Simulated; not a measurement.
# Sn4O11CBa4, PBE: a self-consistent calculation at fixed positions

Program: an electronic-structure code (development build), plane waves with its own PAW datasets. The cell is a crystal's, with a point defect. It was generated, and needn't be a real material.

## Input

Lengths are in Å, energies in eV and positions fractional. Keys for the starting density, mixing and convergence are left out.

```yaml
crystal:
  lattice:
    - [4.15382885, 4.15382885, 0.0]
    - [-4.15382885, 4.15382885, 0.0]
    - [0.0, 0.0, 8.30765769]
  atoms:
    - { symbol: Sn, position: [0.0, 0.0, 0.0] }
    - { symbol: Sn, position: [0.0, 0.0, 0.5] }
    - { symbol: Sn, position: [0.5, 0.5, 0.00763403] }
    - { symbol: Sn, position: [0.5, 0.5, 0.49236597] }
    - { symbol: O, position: [0.25, 0.75, 0.0] }
    - { symbol: O, position: [0.25, 0.75, 0.5] }
    - { symbol: O, position: [0.75, 0.25, 0.0] }
    - { symbol: O, position: [0.75, 0.25, 0.5] }
    - { symbol: O, position: [0.25, 0.25, 0.0] }
    - { symbol: O, position: [0.25, 0.25, 0.5] }
    - { symbol: O, position: [0.75, 0.75, 0.0] }
    - { symbol: O, position: [0.75, 0.75, 0.5] }
    - { symbol: O, position: [0.0, 0.0, 0.25] }
    - { symbol: O, position: [0.0, 0.0, 0.75] }
    - { symbol: O, position: [0.5, 0.5, 0.25] }
    - { symbol: C, position: [0.5, 0.5, 0.75], spin: 1.0 }
    - { symbol: Ba, position: [0.5, 0.0, 0.25] }
    - { symbol: Ba, position: [0.5, 0.0, 0.75] }
    - { symbol: Ba, position: [0.0, 0.5, 0.25] }
    - { symbol: Ba, position: [0.0, 0.5, 0.75] }
kpoints:
  mp_grid: { grid: [3, 3, 2], shift: [0.5, 0.5, 0.5] }
magnetization:
  spin_polarized: true
scf:
  occupations: { method: fermi_dirac }
hamiltonian:
  pseudopotentials: { kind: paw }
  xc: pbe
basis:
  ecutwfc: 420
total_charge: -1
```

## Result

- Free energy: -54384.2908 eV per cell, -2719.2145 eV per atom (its zero depends on the PAW datasets)
- Energy extrapolated to zero smearing: -54384.2530 eV per cell
- Valence electrons: 167
- k-points at the start of the run: 3
- Spin: collinear
- Total spin moment of the cell: about 1.3 μB

Electrons near each atom are the smooth valence density's integral over a sphere (radii in Å: Sn 1.40, O 0.95, C 1.06, Ba 1.40). The spheres may overlap, only waves up to 11 Å⁻¹ are summed, and the values aren't ionic charges. The spin moments are the program's own, from other spheres that don't overlap.

| Atom | Electrons | Spin moment, μB |
|---|---|---|
| Sn 1 | 12.73 | 0.00 |
| Sn 2 | 12.73 | 0.00 |
| Sn 3 | 12.83 | 0.00 |
| Sn 4 | 12.83 | 0.00 |
| O 5 | 5.72 | 0.01 |
| O 6 | 5.72 | 0.01 |
| O 7 | 5.72 | 0.01 |
| O 8 | 5.72 | 0.01 |
| O 9 | 5.72 | 0.01 |
| O 10 | 5.72 | 0.01 |
| O 11 | 5.72 | 0.01 |
| O 12 | 5.72 | 0.01 |
| O 13 | 5.73 | 0.00 |
| O 14 | 5.72 | 0.00 |
| O 15 | 5.77 | 0.00 |
| C 16 | 3.69 | 0.71 |
| Ba 17 | 7.41 | 0.00 |
| Ba 18 | 7.43 | 0.03 |
| Ba 19 | 7.41 | 0.00 |
| Ba 20 | 7.43 | 0.03 |

Long-wave Fourier components of the smooth valence density, as its integral over the cell times exp(-iG·r), in electrons:

| h k l | d, Å | Re | Im |
|---|---|---|---|
| 0 0 1 | 8.308 | 0.00 | -3.13 |
| 0 1 0 | 5.874 | 2.00 | 0.00 |
| 1 0 0 | 5.874 | 2.00 | 0.00 |
| 0 1 1 | 4.796 | 0.00 | 2.98 |
| 0 1 -1 | 4.796 | 0.00 | -2.98 |
| 1 0 1 | 4.796 | 0.00 | 2.98 |
| 1 0 -1 | 4.796 | 0.00 | -2.98 |
| 1 1 0 | 4.154 | 37.3 | 0.00 |
| 1 -1 0 | 4.154 | 37.3 | 0.00 |
| 0 0 2 | 4.154 | 41.3 | 0.00 |
| 1 1 1 | 3.715 | 0.00 | -2.98 |
| 1 1 -1 | 3.715 | 0.00 | 2.98 |
| 1 -1 1 | 3.715 | 0.00 | -2.98 |
| 1 -1 -1 | 3.715 | 0.00 | 2.98 |

This state isn't known to be the ground state.
